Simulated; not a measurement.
# NdGeS4Li2, PBE: a self-consistent calculation at fixed positions

Program: an electronic-structure code (development build), plane waves with its own PAW datasets. The cell is a crystal's, with a point defect. It was generated, and needn't be a real material.

## Input

Lengths are in Å, energies in eV and positions fractional. Keys for the starting density, mixing and convergence are left out.

```yaml
crystal:
  lattice:
    - [-3.263, 3.235616, 3.900337]
    - [3.147536, -3.4058, 3.94687]
    - [3.169434, 3.312235, -4.045061]
  atoms:
    - { symbol: Nd, position: [0.026405, 0.021164, 0.011028] }
    - { symbol: Ge, position: [0.486211, 0.473722, 0.970434] }
    - { symbol: S, position: [0.454497, 0.485721, 0.573905] }
    - { symbol: S, position: [0.532771, 0.135818, 0.03744] }
    - { symbol: S, position: [0.883539, 0.868228, 0.394043] }
    - { symbol: Li, position: [0.174012, 0.552379, 0.047007] }
    - { symbol: S, position: [0.784393, 0.261671, 0.540694] }
    - { symbol: Li, position: [0.249818, 0.763352, 0.52548] }
kpoints:
  mp_grid: { grid: [4, 4, 4], shift: [0.0, 0.5, 0.5] }
magnetization:
  spin_polarized: false
scf:
  occupations: { method: fermi_dirac }
  lower_state_search: "off"
hamiltonian:
  pseudopotentials: { kind: paw }
  xc: pbe
basis:
  ecutwfc: 420
```

## Result

- Free energy: -15645.2935 eV per cell, -1955.6617 eV per atom (its zero depends on the PAW datasets)
- Energy extrapolated to zero smearing: -15644.9224 eV per cell
- Valence electrons: 58
- k-points at the start of the run: 32
- Spin: not polarised

Electrons near each atom are the smooth valence density's integral over a sphere (radii in Å: Nd 1.40, Ge 1.40, S 1.32, Li 1.40). The spheres may overlap, only waves up to 11 Å⁻¹ are summed, and the values aren't ionic charges.

| Atom | Electrons |
|---|---|
| Nd 1 | 11.47 |
| Ge 2 | 13.05 |
| S 3 | 5.36 |
| S 4 | 5.38 |
| S 5 | 5.34 |
| Li 6 | 3.00 |
| S 7 | 5.18 |
| Li 8 | 3.03 |

Long-wave Fourier components of the smooth valence density, as its integral over the cell times exp(-iG·r), in electrons:

| h k l | d, Å | Re | Im |
|---|---|---|---|
| 0 1 -1 | 5.136 | -1.62 | 0.72 |
| 1 0 -1 | 4.993 | -6.07 | -1.03 |
| 1 0 0 | 4.916 | -5.24 | -0.26 |
| 0 1 0 | 4.843 | -2.69 | -5.14 |
| 1 -1 0 | 4.612 | 18.2 | -1.33 |
| 0 0 1 | 4.476 | 13.8 | 0.68 |
| 1 1 -1 | 3.919 | 5.17 | -2.30 |
| 1 -1 1 | 3.271 | 12.7 | -1.44 |
| 1 -1 -1 | 3.156 | 13.4 | -2.32 |
| 1 1 -2 | 3.029 | 20.4 | 5.08 |
| 0 2 -1 | 2.999 | 18.9 | -6.72 |
| 2 0 -1 | 2.974 | 18.9 | -7.99 |
| 1 1 0 | 2.875 | 19.7 | 6.95 |
| 1 -2 1 | 2.776 | -1.71 | -2.53 |

This state isn't known to be the ground state.
